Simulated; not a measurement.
# Ba2Zn2F8, a composed functional: a self-consistent calculation at fixed positions

Program: an electronic-structure code (development build), plane waves with its own PAW datasets. The cell is strained, with displaced atoms. It was generated, and needn't be a real material.

## Input

Lengths are in Å, energies in eV and positions fractional. Keys for the starting density, mixing and convergence are left out.

```yaml
crystal:
  lattice:
    - [4.207685, 0.005363, 0.062745]
    - [2.094547, -7.311736, -0.154656]
    - [-0.087391, -0.149488, -5.957343]
  atoms:
    - { symbol: Ba, position: [0.840646, 0.314079, 0.548666] }
    - { symbol: Ba, position: [0.167378, 0.73096, 0.058593] }
    - { symbol: Zn, position: [0.38842, 0.198273, 0.022196] }
    - { symbol: Zn, position: [0.570144, 0.817518, 0.479642] }
    - { symbol: F, position: [0.296183, 0.374317, 0.792057] }
    - { symbol: F, position: [0.70222, 0.591447, 0.301048] }
    - { symbol: F, position: [0.350442, 0.323896, 0.266882] }
    - { symbol: F, position: [0.687734, 0.66577, 0.754501] }
    - { symbol: F, position: [0.431162, 0.056289, 0.660393] }
    - { symbol: F, position: [0.506082, 0.925303, 0.200524] }
    - { symbol: F, position: [0.889782, 0.168994, 0.961717] }
    - { symbol: F, position: [0.114171, 0.828878, 0.53045] }
kpoints:
  mp_grid: { grid: [5, 3, 3], shift: [0.0, 0.0, 0.0] }
magnetization:
  spin_polarized: false
scf:
  occupations: { method: fermi_dirac, width: 0.1305 }
  lower_state_search: "off"
hamiltonian:
  pseudopotentials: { kind: paw }
  xc:
    exchange: { pbe: { weight: 1.0, kappa: 1.096, mu: 0.2455 } }
    correlation: pbe
basis:
  ecutwfc: 420
```

## Result

- Free energy: -25138.8715 eV per cell, -2094.9060 eV per atom (its zero depends on the PAW datasets)
- Energy extrapolated to zero smearing: -25138.8715 eV per cell
- Valence electrons: 100
- k-points at the start of the run: 23
- Spin: not polarised

Electrons near each atom are the smooth valence density's integral over a sphere (radii in Å: Ba 1.40, Zn 1.40, F 0.96). The spheres may overlap, only waves up to 11 Å⁻¹ are summed, and the values aren't ionic charges.

| Atom | Electrons |
|---|---|
| Ba 1 | 7.41 |
| Ba 2 | 7.34 |
| Zn 3 | 12.00 |
| Zn 4 | 12.10 |
| F 5 | 6.78 |
| F 6 | 6.76 |
| F 7 | 6.79 |
| F 8 | 6.73 |
| F 9 | 6.70 |
| F 10 | 6.79 |
| F 11 | 6.72 |
| F 12 | 6.72 |

Long-wave Fourier components of the smooth valence density, as its integral over the cell times exp(-iG·r), in electrons:

| h k l | d, Å | Re | Im |
|---|---|---|---|
| 0 1 0 | 7.307 | 5.97 | -0.43 |
| 0 0 1 | 5.950 | -2.79 | -0.75 |
| 0 1 1 | 4.732 | 5.05 | -17.9 |
| 0 1 -1 | 4.504 | -5.05 | -18.0 |
| 1 0 0 | 4.044 | -22.4 | -3.94 |
| 1 1 0 | 4.041 | -19.7 | -5.62 |
| 0 2 0 | 3.654 | -23.7 | 4.53 |
| 1 0 -1 | 3.412 | 2.53 | -16.2 |
| 1 1 -1 | 3.365 | 1.89 | 12.0 |
| 1 1 1 | 3.321 | 0.91 | 15.3 |
| 1 0 1 | 3.280 | 2.64 | -3.59 |
| 1 -1 0 | 3.186 | 5.35 | -4.23 |
| 0 2 1 | 3.186 | 2.17 | -18.8 |
| 1 2 0 | 3.182 | 11.6 | 0.83 |

This state isn't known to be the ground state.
